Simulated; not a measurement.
# Co2F2Dy2, LC-ωPBE: a self-consistent calculation at fixed positions

Program: an electronic-structure code (development build), plane waves with its own PAW datasets. The cell is a known structure type with other elements put in, at an estimated volume. It was generated, and needn't be a real material.

## Input

Lengths are in Å, energies in eV and positions fractional. Keys for the starting density, mixing and convergence are left out.

```yaml
crystal:
  lattice:
    - [3.578146, 0.0, 0.0]
    - [0.0, 3.578146, 0.0]
    - [0.0, 0.0, 6.422106]
  atoms:
    - { symbol: Co, position: [0.25, 0.25, 0.6461], spin: 3.0 }
    - { symbol: Co, position: [0.75, 0.75, 0.3539], spin: -3.0 }
    - { symbol: F, position: [0.75, 0.25, 0.0] }
    - { symbol: F, position: [0.25, 0.75, 0.0] }
    - { symbol: Dy, position: [0.25, 0.25, 0.22887], spin: 5.0 }
    - { symbol: Dy, position: [0.75, 0.75, 0.77113], spin: -5.0 }
kpoints:
  mp_grid: { grid: [5, 5, 3], shift: [0, 0, 0] }
magnetization:
  spin_polarized: true
scf:
  occupations: { method: fermi_dirac }
hamiltonian:
  pseudopotentials: { kind: paw }
  xc: lc_wpbe
basis:
  ecutwfc: 420
```

## Result

- Free energy: -33067.3161 eV per cell, -5511.2193 eV per atom (its zero depends on the PAW datasets)
- Energy extrapolated to zero smearing: -33067.3161 eV per cell
- Valence electrons: 88
- k-points at the start of the run: 12
- Spin: collinear
- Total spin moment of the cell: about 0.1 μB

Electrons near each atom are the smooth valence density's integral over a sphere (radii in Å: Co 1.39, F 0.96, Dy 1.40). The spheres may overlap, only waves up to 11 Å⁻¹ are summed, and the values aren't ionic charges. The spin moments are the program's own, from other spheres that don't overlap.

| Atom | Electrons | Spin moment, μB |
|---|---|---|
| Co 1 | 16.64 | 1.72 |
| Co 2 | 16.64 | -1.70 |
| F 3 | 6.80 | 0.00 |
| F 4 | 6.80 | 0.01 |
| Dy 5 | 17.97 | 5.02 |
| Dy 6 | 17.97 | -5.02 |

Long-wave Fourier components of the smooth valence density, as its integral over the cell times exp(-iG·r), in electrons:

| h k l | d, Å | Re | Im |
|---|---|---|---|
| 0 0 1 | 6.422 | -1.49 | 0.00 |
| 0 0 2 | 3.211 | -20.9 | 0.01 |
| 0 1 1 | 3.126 | -5.00 | -0.01 |
| 0 1 -1 | 3.126 | 4.98 | 0.00 |
| 1 0 1 | 3.126 | -5.09 | 0.00 |
| 1 0 -1 | 3.126 | 5.08 | 0.00 |
| 1 1 0 | 2.530 | -34.5 | 0.00 |
| 1 -1 0 | 2.530 | 34.5 | 0.00 |
| 0 1 2 | 2.390 | -26.8 | -0.01 |
| 0 1 -2 | 2.390 | 26.8 | 0.00 |
| 1 0 2 | 2.390 | -26.7 | -0.01 |
| 1 0 -2 | 2.390 | 26.7 | 0.01 |
| 1 1 1 | 2.354 | 19.7 | -0.01 |
| 1 1 -1 | 2.354 | 19.7 | -0.01 |

This state isn't known to be the ground state. A hybrid can settle in a wrong state on a partly filled d or f shell, so these values are doubtful.
